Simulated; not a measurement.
# Cu4La2, a composed functional: a self-consistent calculation at fixed positions

Program: an electronic-structure code (development build), plane waves with its own PAW datasets. The cell is a known structure type with other elements put in, at an estimated volume. It was generated, and needn't be a real material.

## Input

Lengths are in Å, energies in eV and positions fractional. Keys for the starting density, mixing and convergence are left out.

```yaml
crystal:
  lattice:
    - [0.0, 3.800726, 3.800726]
    - [3.800726, 0.0, 3.800726]
    - [3.800726, 3.800726, 0.0]
  atoms:
    - { symbol: Cu, position: [0.625, 0.625, 0.625] }
    - { symbol: Cu, position: [0.125, 0.625, 0.625] }
    - { symbol: Cu, position: [0.625, 0.625, 0.125] }
    - { symbol: Cu, position: [0.625, 0.125, 0.625] }
    - { symbol: La, position: [0.0, 0.0, 0.0] }
    - { symbol: La, position: [0.25, 0.25, 0.25] }
kpoints:
  mp_grid: { grid: [4, 4, 4], shift: [0.0, 0.0, 0.0] }
magnetization:
  spin_polarized: false
scf:
  occupations: { method: cold, width: 0.0553 }
  lower_state_search: "off"
hamiltonian:
  pseudopotentials: { kind: paw }
  xc: { exchange: r2scan, correlation: pbe }
basis:
  ecutwfc: 500
```

## Result

- Free energy: -39050.4184 eV per cell, -6508.4031 eV per atom (its zero depends on the PAW datasets)
- Energy extrapolated to zero smearing: -39050.4204 eV per cell
- Valence electrons: 98
- k-points at the start of the run: 8
- Spin: not polarised

Electrons near each atom are the smooth valence density's integral over a sphere (radii in Å: Cu 1.40, La 1.40). The spheres may overlap, only waves up to 11 Å⁻¹ are summed, and the values aren't ionic charges.

| Atom | Electrons |
|---|---|
| Cu 1 | 18.60 |
| Cu 2 | 18.60 |
| Cu 3 | 18.60 |
| Cu 4 | 18.60 |
| La 5 | 8.45 |
| La 6 | 8.45 |

Long-wave Fourier components of the smooth valence density, as the integral over the cell of the density times exp(-iG·r), in electrons:

| h k l | d, Å | Re | Im |
|---|---|---|---|
| 0 0 1 | 4.389 | -17.0 | 17.0 |
| 0 1 0 | 4.389 | -17.0 | 17.0 |
| 1 0 0 | 4.389 | -17.0 | 17.0 |
| 1 1 1 | 4.389 | -17.0 | -17.0 |
| 0 1 -1 | 2.688 | 6.38 | 0.00 |
| 1 0 -1 | 2.688 | 6.38 | 0.00 |
| 1 1 2 | 2.688 | 6.38 | 0.00 |
| 1 2 1 | 2.688 | 6.38 | 0.00 |
| 1 -1 0 | 2.688 | 6.38 | 0.00 |
| 2 1 1 | 2.688 | 6.38 | 0.00 |
| 0 1 2 | 2.292 | 19.9 | 19.9 |
| 0 2 1 | 2.292 | 19.9 | 19.9 |
| 1 0 2 | 2.292 | 19.9 | 19.9 |
| 1 2 2 | 2.292 | 19.9 | -19.9 |

This state isn't known to be the ground state.
